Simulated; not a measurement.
# Ag2Sc2O4, PBE: a self-consistent calculation at fixed positions

Program: an electronic-structure code (development build), plane waves with its own PAW datasets. The cell is strained, with displaced atoms. It was generated, and needn't be a real material.

## Input

Lengths are in Å, energies in eV and positions fractional. Keys for the starting density, mixing and convergence are left out.

```yaml
crystal:
  lattice:
    - [1.611755, 2.883937, -0.029354]
    - [-1.762313, 2.970861, 0.034261]
    - [-0.243725, 0.010854, 12.102934]
  atoms:
    - { symbol: Ag, position: [0.332648, 0.340206, 0.243385] }
    - { symbol: Ag, position: [0.681838, 0.669153, 0.754012] }
    - { symbol: Sc, position: [0.011768, 0.015409, 0.000675] }
    - { symbol: Sc, position: [0.007632, 0.986127, 0.499353] }
    - { symbol: O, position: [0.332747, 0.317447, 0.075347] }
    - { symbol: O, position: [0.680117, 0.661928, 0.582748] }
    - { symbol: O, position: [0.341874, 0.323555, 0.415455] }
    - { symbol: O, position: [0.677193, 0.664529, 0.921028] }
kpoints:
  mp_grid: { grid: [6, 6, 2], shift: [0.5, 0.0, 0.0] }
magnetization:
  spin_polarized: false
scf:
  occupations: { method: fermi_dirac }
  lower_state_search: "off"
hamiltonian:
  pseudopotentials: { kind: paw }
  xc: pbe
basis:
  ecutwfc: 420
```

## Result

- Free energy: -21730.3394 eV per cell, -2716.2924 eV per atom (its zero depends on the PAW datasets)
- Energy extrapolated to zero smearing: -21730.3394 eV per cell
- Valence electrons: 84
- k-points at the start of the run: 36
- Spin: not polarised

Electrons near each atom are the smooth valence density's integral over a sphere (radii in Å: Ag 1.40, Sc 1.40, O 0.95). The spheres may overlap, only waves up to 11 Å⁻¹ are summed, and the values aren't ionic charges.

| Atom | Electrons |
|---|---|
| Ag 1 | 18.11 |
| Ag 2 | 18.13 |
| Sc 3 | 9.85 |
| Sc 4 | 9.72 |
| O 5 | 5.72 |
| O 6 | 5.68 |
| O 7 | 5.68 |
| O 8 | 5.71 |

Long-wave Fourier components of the smooth valence density, as the integral over the cell of the density times exp(-iG·r), in electrons:

| h k l | d, Å | Re | Im |
|---|---|---|---|
| 0 0 1 | 12.096 | 1.46 | -0.01 |
| 0 0 2 | 6.048 | -3.41 | -0.33 |
| 0 0 3 | 4.032 | -1.70 | -0.22 |
| 0 0 4 | 3.024 | 30.2 | 0.58 |
| 0 1 0 | 2.986 | -9.00 | -0.12 |
| 1 1 0 | 2.925 | -10.7 | 0.16 |
| 0 1 1 | 2.923 | -29.1 | -1.23 |
| 0 1 -1 | 2.876 | 28.1 | -1.53 |
| 1 0 0 | 2.856 | -7.46 | 0.19 |
| 1 1 1 | 2.843 | 26.6 | -2.81 |
| 1 1 -1 | 2.842 | -28.3 | 0.41 |
| 1 0 -1 | 2.801 | 28.2 | -1.78 |
| 1 0 1 | 2.760 | -28.5 | 0.74 |
| 0 1 2 | 2.715 | 18.0 | -0.62 |

This state isn't known to be the ground state.
